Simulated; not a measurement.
# Rb3Mn2Cl7, PBE: a self-consistent calculation at fixed positions

Program: an electronic-structure code (development build), plane waves with its own PAW datasets. The cell is a crystal's, with a point defect. It was generated, and needn't be a real material.

## Input

Lengths are in Å, energies in eV and positions fractional. Keys for the starting density, mixing and convergence are left out.

```yaml
crystal:
  lattice:
    - [0.015784, 5.187533, -0.023897]
    - [5.217012, 0.015784, 0.008682]
    - [2.594094, 2.663048, -13.381822]
  atoms:
    - { symbol: Rb, position: [0.399499, 0.422148, 0.195392] }
    - { symbol: Mn, position: [0.609303, 0.55603, 0.798363] }
    - { symbol: Cl, position: [0.596821, 0.110564, 0.806154] }
    - { symbol: Cl, position: [0.100908, 0.60193, 0.804459] }
    - { symbol: Cl, position: [0.430937, 0.913375, 0.201598] }
    - { symbol: Cl, position: [0.917753, 0.365906, 0.201135] }
    - { symbol: Cl, position: [0.295866, 0.287007, 0.408988] }
    - { symbol: Cl, position: [0.701957, 0.673211, 0.594601] }
    - { symbol: Cl, position: [0.486885, 0.475522, 0.996436] }
    - { symbol: Rb, position: [0.009396, 0.97419, 0.99458] }
    - { symbol: Mn, position: [0.159599, 0.201335, 0.651643] }
    - { symbol: Rb, position: [0.829409, 0.822893, 0.359502] }
  symmetry: { detect: false, time_reversal: true }
kpoints:
  mp_grid: { grid: [4, 4, 2], shift: [0.0, 0.0, 0.0] }
magnetization:
  spin_polarized: true
scf:
  occupations: { method: cold, width: 0.0857 }
  lower_state_search: "off"
hamiltonian:
  pseudopotentials: { kind: paw }
  xc: pbe
basis:
  ecutwfc: 420
```

## Result

- Free energy: -25167.1286 eV per cell, -2097.2607 eV per atom (its zero depends on the PAW datasets)
- Energy extrapolated to zero smearing: -25167.1273 eV per cell
- Valence electrons: 106
- k-points at the start of the run: 20
- Spin: collinear
- Total spin moment of the cell: about -0.1 μB

Electrons near each atom are the smooth valence density's integral over a sphere (radii in Å: Rb 1.40, Mn 1.40, Cl 1.28). The spheres may overlap, only waves up to 11 Å⁻¹ are summed, and the values aren't ionic charges. The spin moments are the program's own, from other spheres that don't overlap.

| Atom | Electrons | Spin moment, μB |
|---|---|---|
| Rb 1 | 7.77 | -0.09 |
| Mn 2 | 13.81 | -4.21 |
| Cl 3 | 6.23 | -0.04 |
| Cl 4 | 6.20 | -0.03 |
| Cl 5 | 6.25 | -0.18 |
| Cl 6 | 6.27 | -0.18 |
| Cl 7 | 6.14 | 0.02 |
| Cl 8 | 6.14 | -0.01 |
| Cl 9 | 6.23 | -0.05 |
| Rb 10 | 7.43 | 0.00 |
| Mn 11 | 13.32 | 4.98 |
| Rb 12 | 7.45 | 0.00 |

Long-wave Fourier components of the smooth valence density, as the integral over the cell of the density times exp(-iG·r), in electrons:

| h k l | d, Å | Re | Im |
|---|---|---|---|
| 0 0 1 | 13.374 | 6.05 | 11.3 |
| 0 0 2 | 6.687 | -23.8 | -0.98 |
| 0 1 0 | 5.124 | -13.4 | -6.77 |
| 0 1 1 | 5.117 | -4.77 | -3.31 |
| 1 0 1 | 5.101 | -10.9 | 1.91 |
| 1 0 0 | 5.084 | -7.97 | -1.29 |
| 0 1 -1 | 4.509 | -5.60 | 10.5 |
| 1 0 2 | 4.502 | -3.40 | -7.85 |
| 0 1 2 | 4.496 | -1.41 | -0.86 |
| 1 0 -1 | 4.466 | -3.50 | 4.25 |
| 0 0 3 | 4.458 | -2.15 | -1.79 |
| 1 0 3 | 3.741 | 21.2 | -5.04 |
| 0 1 -2 | 3.741 | 21.1 | 5.54 |
| 0 1 3 | 3.729 | 18.3 | -1.76 |

This state isn't known to be the ground state.
